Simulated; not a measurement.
# Rh3Cr3As3, a composed functional: a self-consistent calculation at fixed positions

Program: an electronic-structure code (development build), plane waves with its own PAW datasets. The cell is a crystal's, with a point defect. It was generated, and needn't be a real material.

## Input

Lengths are in Å, energies in eV and positions fractional. Keys for the starting density, mixing and convergence are left out.

```yaml
crystal:
  lattice:
    - [6.016033, -0.221615, 0.027108]
    - [-3.199941, 5.437502, -0.012593]
    - [0.015788, 0.000647, 3.719411]
  atoms:
    - { symbol: Rh, position: [0.270979, 0.017637, 0.989996] }
    - { symbol: Rh, position: [0.722818, 0.707275, 0.054812] }
    - { symbol: Cr, position: [0.996496, 0.273717, 0.047617] }
    - { symbol: Cr, position: [0.572167, 0.98934, 0.473459] }
    - { symbol: Cr, position: [0.417788, 0.426613, 0.502492] }
    - { symbol: Rh, position: [0.971386, 0.550579, 0.51255] }
    - { symbol: As, position: [0.966481, 0.96214, 0.445471] }
    - { symbol: As, position: [0.315928, 0.679771, 0.998796] }
    - { symbol: As, position: [0.643183, 0.331255, 0.028633] }
kpoints:
  mp_grid: { grid: [4, 4, 5], shift: [0.5, 0.0, 0.0] }
magnetization:
  spin_polarized: false
scf:
  occupations: { method: fermi_dirac, width: 0.0833 }
  lower_state_search: "off"
hamiltonian:
  pseudopotentials: { kind: paw }
  xc: { exchange: { pbe: 0.74, slater: 0.26 }, correlation: pbesol }
basis:
  ecutwfc: 420
```

## Result

- Free energy: -43672.1270 eV per cell, -4852.4586 eV per atom (its zero depends on the PAW datasets)
- Energy extrapolated to zero smearing: -43671.9912 eV per cell
- Valence electrons: 138
- k-points at the start of the run: 40
- Spin: not polarised

Electrons near each atom are the smooth valence density's integral over a sphere (radii in Å: Rh 1.40, Cr 1.40, As 1.40). The spheres may overlap, only waves up to 11 Å⁻¹ are summed, and the values aren't ionic charges.

| Atom | Electrons |
|---|---|
| Rh 1 | 17.10 |
| Rh 2 | 17.25 |
| Cr 3 | 13.91 |
| Cr 4 | 13.55 |
| Cr 5 | 13.55 |
| Rh 6 | 16.54 |
| As 7 | 15.06 |
| As 8 | 14.93 |
| As 9 | 15.58 |

Long-wave Fourier components of the smooth valence density, as its integral over the cell times exp(-iG·r), in electrons:

| h k l | d, Å | Re | Im |
|---|---|---|---|
| 1 -1 0 | 5.399 | 0.42 | -6.74 |
| 0 1 0 | 5.316 | -3.06 | 3.72 |
| 1 0 0 | 5.072 | -0.04 | 3.04 |
| 0 0 1 | 3.719 | 12.7 | -13.1 |
| 1 -2 0 | 3.154 | 8.69 | -6.02 |
| 1 -1 1 | 3.074 | -0.97 | -9.53 |
| 1 -1 -1 | 3.052 | -5.96 | 0.98 |
| 0 1 1 | 3.049 | -2.51 | -4.85 |
| 0 1 -1 | 3.046 | -2.30 | 0.99 |
| 1 0 1 | 3.011 | -0.53 | -7.63 |
| 2 -1 0 | 3.002 | 4.87 | 9.70 |
| 1 0 -1 | 2.988 | -14.7 | -2.91 |
| 1 1 0 | 2.959 | 1.37 | -5.25 |
| 2 -2 0 | 2.700 | 11.3 | -6.03 |

This state isn't known to be the ground state.
